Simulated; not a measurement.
# F6NbRb2, PBE: a self-consistent calculation at fixed positions

Program: an electronic-structure code (development build), plane waves with its own PAW datasets. The cell is a crystal's, with a point defect. It was generated, and needn't be a real material.

## Input

Lengths are in Å, energies in eV and positions fractional. Keys for the starting density, mixing and convergence are left out.

```yaml
crystal:
  lattice:
    - [3.012681, 5.242699, 0.004522]
    - [-3.014775, 5.243907, 0.033353]
    - [-0.022799, 0.017291, 4.713323]
  atoms:
    - { symbol: F, position: [0.983305, 0.033334, 0.991445] }
    - { symbol: F, position: [0.097188, 0.718649, 0.183222] }
    - { symbol: Nb, position: [0.162959, 0.149998, 0.196007] }
    - { symbol: F, position: [0.670555, 0.166155, 0.222431] }
    - { symbol: F, position: [0.800785, 0.353854, 0.816491] }
    - { symbol: F, position: [0.321771, 0.85789, 0.821584] }
    - { symbol: F, position: [0.828138, 0.855732, 0.773943] }
    - { symbol: Rb, position: [0.335615, 0.321845, 0.678234] }
    - { symbol: Rb, position: [0.674297, 0.651097, 0.320897] }
kpoints:
  mp_grid: { grid: [4, 4, 4], shift: [0.5, 0.5, 0.5] }
magnetization:
  spin_polarized: false
scf:
  occupations: { method: cold, width: 0.2689 }
  lower_state_search: "off"
hamiltonian:
  pseudopotentials: { kind: paw }
  xc: pbe
basis:
  ecutwfc: 420
```

## Result

- Free energy: -15928.1246 eV per cell, -1769.7916 eV per atom (its zero depends on the PAW datasets)
- Energy extrapolated to zero smearing: -15928.1583 eV per cell
- Valence electrons: 73
- k-points at the start of the run: 32
- Spin: not polarised

Electrons near each atom are the smooth valence density's integral over a sphere (radii in Å: F 0.96, Nb 1.40, Rb 1.40). The spheres may overlap, only waves up to 11 Å⁻¹ are summed, and the values aren't ionic charges.

| Atom | Electrons |
|---|---|
| F 1 | 6.66 |
| F 2 | 6.57 |
| Nb 3 | 11.21 |
| F 4 | 6.60 |
| F 5 | 6.62 |
| F 6 | 6.62 |
| F 7 | 6.59 |
| Rb 8 | 7.49 |
| Rb 9 | 7.49 |

Long-wave Fourier components of the smooth valence density, as its integral over the cell times exp(-iG·r), in electrons:

| h k l | d, Å | Re | Im |
|---|---|---|---|
| 1 1 0 | 5.243 | 5.77 | -3.71 |
| 0 1 0 | 5.226 | 11.5 | -3.86 |
| 1 0 0 | 5.225 | 9.57 | 0.81 |
| 0 0 1 | 4.713 | 14.1 | -2.58 |
| 0 1 1 | 3.521 | 7.53 | -2.29 |
| 1 1 1 | 3.518 | 9.89 | -3.14 |
| 1 0 -1 | 3.508 | 12.5 | 1.66 |
| 1 1 -1 | 3.493 | 10.8 | -3.80 |
| 1 0 1 | 3.491 | 8.56 | -4.58 |
| 0 1 -1 | 3.479 | 12.3 | 0.58 |
| 1 2 0 | 3.024 | 1.38 | -0.67 |
| 2 1 0 | 3.023 | 0.45 | 4.22 |
| 1 -1 0 | 3.014 | 5.43 | -5.64 |
| 2 2 0 | 2.622 | -16.9 | -1.49 |

This state isn't known to be the ground state.
